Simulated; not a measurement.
# HSiTiCe, PBE +U: a self-consistent calculation at fixed positions

Program: an electronic-structure code (development build), plane waves with its own PAW datasets. The cell is a known structure type with other elements put in, at an estimated volume. It was generated, and needn't be a real material.

## Input

Lengths are in Å, energies in eV and positions fractional. Keys for the starting density, mixing and convergence are left out.

```yaml
crystal:
  lattice:
    - [4.10030682, 0.0, 0.0]
    - [-2.05015292, 3.55097259, 0.0]
    - [0.0, 0.0, 4.77351796]
  atoms:
    - { symbol: H, position: [0.6667, 0.3333, 0.925] }
    - { symbol: Si, position: [0.3333, 0.6667, 0.4337] }
    - { symbol: Ti, position: [0.6667, 0.3333, 0.5568] }
    - { symbol: Ce, position: [0.0, 0.0, 0.0] }
kpoints:
  mp_grid: { grid: [5, 5, 4], shift: [0.0, 0.0, 0.5] }
magnetization:
  spin_polarized: true
scf:
  occupations: { method: fermi_dirac }
hamiltonian:
  pseudopotentials: { kind: paw }
  xc: pbe
  hubbard:
    projectors: all-electron-ortho-atomic
    sites:
      - { species: Ce, l: f, u_eff: 6.63 }
      - { species: Ti, l: d, u_eff: 3.03 }
basis:
  ecutwfc: 420
```

## Result

- Free energy: -9724.7024 eV per cell, -2431.1756 eV per atom (its zero depends on the PAW datasets)
- Energy extrapolated to zero smearing: -9724.6870 eV per cell
- Valence electrons: 29
- k-points at the start of the run: 50 (the crystal's symmetry wasn't imposed)
- Spin: collinear
- Total spin moment of the cell: about 3.0 μB

Electrons near each atom are the smooth valence density's integral over a sphere (radii in Å: H 0.66, Si 1.40, Ti 1.40, Ce 1.40). The spheres may overlap, only waves up to 11 Å⁻¹ are summed, and the values aren't ionic charges. The spin moments are the program's own, from other spheres that don't overlap.

| Atom | Electrons | Spin moment, μB |
|---|---|---|
| H 1 | 0.72 | 0.01 |
| Si 2 | 3.60 | -0.05 |
| Ti 3 | 11.15 | 0.83 |
| Ce 4 | 9.34 | 1.01 |

Long-wave Fourier components of the smooth valence density, as its integral over the cell times exp(-iG·r), in electrons:

| h k l | d, Å | Re | Im |
|---|---|---|---|
| 0 0 1 | 4.774 | -2.66 | 2.74 |
| 0 1 0 | 3.551 | 0.52 | -6.33 |
| 1 0 0 | 3.551 | 0.52 | 6.33 |
| 1 -1 0 | 3.551 | 0.52 | -6.33 |
| 0 1 1 | 2.849 | 10.3 | 3.15 |
| 0 1 -1 | 2.849 | 4.79 | 5.56 |
| 1 0 1 | 2.849 | 4.79 | -5.57 |
| 1 0 -1 | 2.849 | 10.3 | -3.15 |
| 1 -1 1 | 2.849 | 10.3 | 3.15 |
| 1 -1 -1 | 2.849 | 4.80 | 5.57 |
| 0 0 2 | 2.387 | 7.87 | -3.02 |
| 1 1 0 | 2.050 | 7.26 | 0.00 |
| 1 -2 0 | 2.050 | 7.27 | 0.00 |
| 2 -1 0 | 2.050 | 7.22 | 0.00 |

This state isn't known to be the ground state. An open f shell has many self-consistent states, and a run often ends in a higher one.
